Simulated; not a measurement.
# Sr2FeO3, PBE +U: a self-consistent calculation at fixed positions

Program: an electronic-structure code (development build), plane waves with its own PAW datasets. The cell is a known structure type with other elements put in, at an estimated volume. It was generated, and needn't be a real material.

## Input

Lengths are in Å, energies in eV and positions fractional. Keys for the starting density, mixing and convergence are left out.

```yaml
crystal:
  lattice:
    - [0.0, 3.477231, 0.0]
    - [3.895205, 0.0, 0.0]
    - [1.947603, 1.738616, -6.299047]
  atoms:
    - { symbol: Sr, position: [0.355, 0.355, 0.29] }
    - { symbol: Sr, position: [0.645, 0.645, 0.71] }
    - { symbol: Fe, position: [0.0, 0.0, 0.0] }
    - { symbol: O, position: [0.0, 0.5, 0.0] }
    - { symbol: O, position: [0.16, 0.16, 0.68] }
    - { symbol: O, position: [0.84, 0.84, 0.32] }
kpoints:
  mp_grid: { grid: [5, 5, 3], shift: [0.5, 0.0, 0.0] }
magnetization:
  spin_polarized: true
scf:
  occupations: { method: fermi_dirac }
hamiltonian:
  pseudopotentials: { kind: paw }
  xc: pbe
  hubbard:
    projectors: all-electron-ortho-atomic
    sites: [{ species: Fe, l: d, u_eff: 3.35 }]
    double_counting: amf
basis:
  ecutwfc: 420
```

## Result

- Free energy: -13278.4045 eV per cell, -2213.0674 eV per atom (its zero depends on the PAW datasets)
- Energy extrapolated to zero smearing: -13278.4044 eV per cell
- Valence electrons: 54
- k-points at the start of the run: 38
- Spin: collinear
- Total spin moment of the cell: about 0.0 μB

Electrons near each atom are the smooth valence density's integral over a sphere (radii in Å: Sr 1.40, Fe 1.40, O 0.95). The spheres may overlap, only waves up to 11 Å⁻¹ are summed, and the values aren't ionic charges. The spin moments are the program's own, from other spheres that don't overlap.

| Atom | Electrons | Spin moment, μB |
|---|---|---|
| Sr 1 | 8.19 | 0.00 |
| Sr 2 | 8.19 | 0.00 |
| Fe 3 | 15.96 | 0.00 |
| O 4 | 5.75 | -0.05 |
| O 5 | 5.65 | 0.04 |
| O 6 | 5.65 | 0.04 |

Eigenvalues of the Hubbard occupation matrices (spin up; spin down):

- Fe 3 3d: 0.06 0.27 0.90 0.99 0.99; 0.07 0.27 0.90 0.99 0.99

Long-wave Fourier components of the smooth valence density, as its integral over the cell times exp(-iG·r), in electrons:

| h k l | d, Å | Re | Im |
|---|---|---|---|
| 0 0 1 | 6.299 | 11.3 | 0.00 |
| 0 1 0 | 3.721 | 5.78 | 0.00 |
| 0 1 1 | 3.721 | 5.78 | 0.00 |
| 1 0 0 | 3.352 | 15.5 | 0.00 |
| 1 0 1 | 3.352 | 15.5 | 0.00 |
| 0 0 2 | 3.150 | 1.53 | 0.00 |
| 0 1 2 | 2.856 | 5.97 | 0.00 |
| 0 1 -1 | 2.856 | 5.97 | 0.00 |
| 1 0 -1 | 2.678 | 13.8 | 0.00 |
| 1 0 2 | 2.678 | 13.8 | 0.00 |
| 1 1 1 | 2.594 | 22.1 | 0.00 |
| 1 -1 0 | 2.594 | 22.1 | 0.00 |
| 1 1 0 | 2.399 | 1.07 | 0.00 |
| 1 1 2 | 2.399 | 1.07 | 0.00 |

This state isn't known to be the ground state.
